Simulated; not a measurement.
# O8La4AuLi, PBE: a self-consistent calculation at fixed positions

Program: an electronic-structure code (development build), plane waves with its own PAW datasets. The cell is disordered. It was generated, and needn't be a real material.

## Input

Lengths are in Å, energies in eV and positions fractional. Keys for the starting density, mixing and convergence are left out.

```yaml
crystal:
  lattice:
    - [6.849196, -0.46762, 0.322816]
    - [0.31805, 4.892697, -0.164983]
    - [0.938394, 0.57022, 6.949745]
  atoms:
    - { symbol: O, position: [0.92688, 0.865381, 0.554606] }
    - { symbol: O, position: [0.949753, 0.316835, 0.952004] }
    - { symbol: O, position: [0.488364, 0.6203, 0.892242] }
    - { symbol: O, position: [0.939933, 0.578835, 0.778802] }
    - { symbol: La, position: [0.763117, 0.072435, 0.271377] }
    - { symbol: La, position: [0.177362, 0.273338, 0.534117] }
    - { symbol: La, position: [0.226367, 0.983454, 0.003386] }
    - { symbol: La, position: [0.683145, 0.195126, 0.75128] }
    - { symbol: Au, position: [0.49732, 0.70823, 0.58595] }
    - { symbol: O, position: [0.354645, 0.693475, 0.330878] }
    - { symbol: O, position: [0.304379, 0.506245, 0.142856] }
    - { symbol: O, position: [0.038044, 0.540294, 0.196622] }
    - { symbol: O, position: [0.500213, 0.293706, 0.09397] }
    - { symbol: Li, position: [0.727309, 0.595508, 0.042764] }
kpoints:
  mp_grid: { grid: [3, 4, 3], shift: [0.0, 0.5, 0.0] }
magnetization:
  spin_polarized: false
scf:
  occupations: { method: fermi_dirac }
  lower_state_search: "off"
hamiltonian:
  pseudopotentials: { kind: paw }
  xc: pbe
basis:
  ecutwfc: 420
```

## Result

- Free energy: -42888.7301 eV per cell, -3063.4807 eV per atom (its zero depends on the PAW datasets)
- Energy extrapolated to zero smearing: -42888.6135 eV per cell
- Valence electrons: 114
- k-points at the start of the run: 18
- Spin: not polarised

Electrons near each atom are the smooth valence density's integral over a sphere (radii in Å: O 0.95, La 1.40, Au 1.40, Li 1.40). The spheres may overlap, only waves up to 11 Å⁻¹ are summed, and the values aren't ionic charges.

| Atom | Electrons |
|---|---|
| O 1 | 5.48 |
| O 2 | 5.54 |
| O 3 | 5.54 |
| O 4 | 5.42 |
| La 5 | 8.21 |
| La 6 | 8.11 |
| La 7 | 8.16 |
| La 8 | 8.25 |
| Au 9 | 17.92 |
| O 10 | 5.48 |
| O 11 | 5.44 |
| O 12 | 5.44 |
| O 13 | 5.57 |
| Li 14 | 3.08 |

Long-wave Fourier components of the smooth valence density, as the integral over the cell of the density times exp(-iG·r), in electrons:

| h k l | d, Å | Re | Im |
|---|---|---|---|
| 0 0 1 | 6.917 | -0.33 | 4.76 |
| 1 0 0 | 6.767 | -10.6 | -2.59 |
| 1 0 1 | 5.324 | -3.68 | -5.59 |
| 0 1 0 | 4.897 | -12.3 | 7.26 |
| 1 0 -1 | 4.464 | 14.9 | 2.31 |
| 0 1 1 | 4.111 | -10.6 | -15.4 |
| 1 -1 0 | 3.996 | -1.69 | 20.4 |
| 1 1 0 | 3.940 | 9.42 | -6.12 |
| 0 1 -1 | 3.892 | -2.36 | -14.7 |
| 1 1 1 | 3.665 | 16.5 | -0.17 |
| 1 -1 1 | 3.546 | -6.27 | -13.2 |
| 0 0 2 | 3.459 | 6.65 | -15.3 |
| 2 0 0 | 3.384 | 14.8 | 7.73 |
| 1 -1 -1 | 3.380 | -11.1 | -19.6 |

This state isn't known to be the ground state.
